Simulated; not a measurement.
# CuN, PBE: a self-consistent calculation at fixed positions

Program: an electronic-structure code (development build), plane waves with its own PAW datasets. The cell is a known structure type with other elements put in, at an estimated volume. It was generated, and needn't be a real material.

## Input

Lengths are in Å, energies in eV and positions fractional. Keys for the starting density, mixing and convergence are left out.

```yaml
crystal:
  lattice:
    - [0.0, 2.07598049, 2.07598049]
    - [2.07598049, 0.0, 2.07598049]
    - [2.07598049, 2.07598049, 0.0]
  atoms:
    - { symbol: Cu, position: [0.0, 0.0, 0.0], spin: 2.0 }
    - { symbol: "N", position: [0.5, 0.5, 0.5] }
kpoints:
  mp_grid: { grid: [7, 7, 7], shift: [0.0, 0.0, 0.0] }
magnetization:
  spin_polarized: true
scf:
  occupations: { method: fermi_dirac, width: 0.0138 }
hamiltonian:
  pseudopotentials: { kind: paw }
  xc: pbe
basis:
  ecutwfc: 420
```

## Result

- Free energy: -7007.0974 eV per cell, -3503.5487 eV per atom (its zero depends on the PAW datasets)
- Energy extrapolated to zero smearing: -7007.0968 eV per cell
- Valence electrons: 24
- k-points at the start of the run: 20
- Spin: collinear
- Total spin moment of the cell: about 0.0 μB

Electrons near each atom are the smooth valence density's integral over a sphere (radii in Å: Cu 1.40, N 1.02). The spheres may overlap, only waves up to 11 Å⁻¹ are summed, and the values aren't ionic charges. The spin moments are the program's own, from other spheres that don't overlap.

| Atom | Electrons | Spin moment, μB |
|---|---|---|
| Cu 1 | 19.14 | 0.00 |
| N 2 | 4.77 | 0.01 |

Long-wave Fourier components of the smooth valence density, as its integral over the cell times exp(-iG·r), in electrons:

| h k l | d, Å | Re | Im |
|---|---|---|---|
| 0 0 1 | 2.397 | 10.2 | 0.00 |
| 0 1 0 | 2.397 | 10.2 | 0.00 |
| 1 0 0 | 2.397 | 10.2 | 0.00 |
| 1 1 1 | 2.397 | 10.2 | 0.00 |
| 0 1 1 | 2.076 | 13.8 | 0.00 |
| 1 0 1 | 2.076 | 13.8 | 0.00 |
| 1 1 0 | 2.076 | 13.8 | 0.00 |
| 0 1 -1 | 1.468 | 9.30 | 0.00 |
| 1 0 -1 | 1.468 | 9.30 | 0.00 |
| 1 1 2 | 1.468 | 9.30 | 0.00 |
| 1 2 1 | 1.468 | 9.30 | 0.00 |
| 1 -1 0 | 1.468 | 9.30 | 0.00 |
| 2 1 1 | 1.468 | 9.30 | 0.00 |
| 0 1 2 | 1.252 | 6.15 | 0.00 |

This state isn't known to be the ground state.
